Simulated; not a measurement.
# O2SbLi, r2SCAN: a self-consistent calculation at fixed positions

Program: an electronic-structure code (development build), plane waves with its own PAW datasets. The cell is a known structure type with other elements put in, at an estimated volume, with no exact symmetry. It was generated, and needn't be a real material.

## Input

Lengths are in Å, energies in eV and positions fractional. Keys for the starting density, mixing and convergence are left out.

```yaml
crystal:
  lattice:
    - [3.18842557, -0.00506484, 0.08952705]
    - [-1.59859904, 2.7457452, -0.03965422]
    - [-1.44739153, 0.9267089, 5.26842479]
  atoms:
    - { symbol: O, position: [0.284947, 0.848403, 0.663119] }
    - { symbol: O, position: [0.796624, 0.308728, 0.239994] }
    - { symbol: Sb, position: [0.507184, 0.478566, 0.532512] }
    - { symbol: Li, position: [0.0543, 0.026854, 0.012731] }
kpoints:
  mp_grid: { grid: [7, 7, 4], shift: [0.0, 0.0, 0.0] }
magnetization:
  spin_polarized: false
scf:
  occupations: { method: tetrahedron }
  lower_state_search: "off"
hamiltonian:
  pseudopotentials: { kind: paw }
  xc: r2scan
basis:
  ecutwfc: 500
```

## Result

- Free energy: -7838.3093 eV per cell, -1959.5773 eV per atom (its zero depends on the PAW datasets)
- Valence electrons: 30
- k-points at the start of the run: 99
- Spin: not polarised

Electrons near each atom are the smooth valence density's integral over a sphere (radii in Å: O 0.95, Sb 1.40, Li 1.40). The spheres may overlap, only waves up to 11 Å⁻¹ are summed, and the values aren't ionic charges.

| Atom | Electrons |
|---|---|
| O 1 | 6.03 |
| O 2 | 5.64 |
| Sb 3 | 13.95 |
| Li 4 | 2.77 |

Long-wave Fourier components of the smooth valence density, as the integral over the cell of the density times exp(-iG·r), in electrons:

| h k l | d, Å | Re | Im |
|---|---|---|---|
| 0 0 1 | 5.305 | -12.0 | 1.32 |
| 1 0 0 | 2.733 | -6.23 | -0.21 |
| 0 1 0 | 2.702 | -5.37 | -1.74 |
| 1 -1 -1 | 2.697 | -5.73 | -0.43 |
| 0 0 2 | 2.653 | 2.96 | -7.73 |
| 1 -1 0 | 2.644 | 1.56 | -3.65 |
| 0 1 1 | 2.596 | 1.48 | 0.48 |
| 1 0 -1 | 2.560 | 2.59 | 4.95 |
| 1 0 1 | 2.317 | 15.3 | -2.13 |
| 0 1 -1 | 2.254 | 12.6 | -2.71 |
| 1 -1 -2 | 2.219 | 14.3 | -0.87 |
| 1 -1 1 | 2.134 | -2.17 | 3.27 |
| 0 1 2 | 2.082 | -2.29 | 1.39 |
| 1 0 -2 | 2.031 | -2.36 | -4.37 |

This state isn't known to be the ground state.
